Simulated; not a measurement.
# CNa, a composed functional: a self-consistent calculation at fixed positions

Program: an electronic-structure code (development build), plane waves with its own PAW datasets. The cell is a known structure type with other elements put in, then strained and with its atoms displaced. It was generated, and needn't be a real material.

## Input

Lengths are in Å, energies in eV and positions fractional. Keys for the starting density, mixing and convergence are left out.

```yaml
crystal:
  lattice:
    - [0.003334, 2.384552, 2.48299]
    - [2.376016, 0.008975, 2.477349]
    - [2.467895, 2.47079, -0.082905]
  atoms:
    - { symbol: C, position: [0.018747, 0.99703, 0.020235] }
    - { symbol: Na, position: [0.514237, 0.491252, 0.465226] }
kpoints:
  mp_grid: { grid: [4, 4, 4], shift: [0, 0, 0] }
magnetization:
  spin_polarized: false
scf:
  occupations: { method: fermi_dirac }
hamiltonian:
  pseudopotentials: { kind: paw }
  xc: { exchange: pbe, correlation: pbe, exx: { coeff: 0.21 } }
basis:
  ecutwfc: 420
```

## Result

The hybrid ran on the mesh above. Its free energy and density were then corrected to a 6×6×6 mesh, by adding the change that a PBE run showed between the two meshes.

- Free energy: -1731.5841 eV per cell, -865.7920 eV per atom (its zero depends on the PAW datasets)
- Valence electrons: 13
- k-points at the start of the run: 36
- Spin: not polarised

Electrons near each atom are the smooth valence density's integral over a sphere (radii in Å: C 1.06, Na 1.40). The spheres may overlap, only waves up to 11 Å⁻¹ are summed, and the values aren't ionic charges.

| Atom | Electrons |
|---|---|
| C 1 | 3.11 |
| Na 2 | 8.61 |

Long-wave Fourier components of the smooth valence density, as its integral over the cell times exp(-iG·r), in electrons:

| h k l | d, Å | Re | Im |
|---|---|---|---|
| 0 0 1 | 2.934 | -4.37 | -1.71 |
| 1 1 1 | 2.808 | -4.40 | -1.65 |
| 1 0 0 | 2.798 | -4.46 | 0.34 |
| 0 1 0 | 2.790 | -4.46 | -0.32 |
| 1 1 0 | 2.519 | 7.83 | -0.38 |
| 1 0 1 | 2.421 | 7.47 | 0.38 |
| 0 1 1 | 2.418 | 7.33 | 1.43 |
| 1 0 -1 | 1.776 | 5.33 | -1.45 |
| 0 1 -1 | 1.773 | 5.47 | -0.67 |
| 1 1 2 | 1.745 | 5.02 | 1.60 |
| 2 1 1 | 1.720 | 5.33 | 0.19 |
| 1 2 1 | 1.715 | 5.23 | 0.95 |
| 1 -1 0 | 1.679 | 5.15 | -0.74 |
| 1 1 -1 | 1.542 | -3.58 | 1.06 |

This state isn't known to be the ground state.
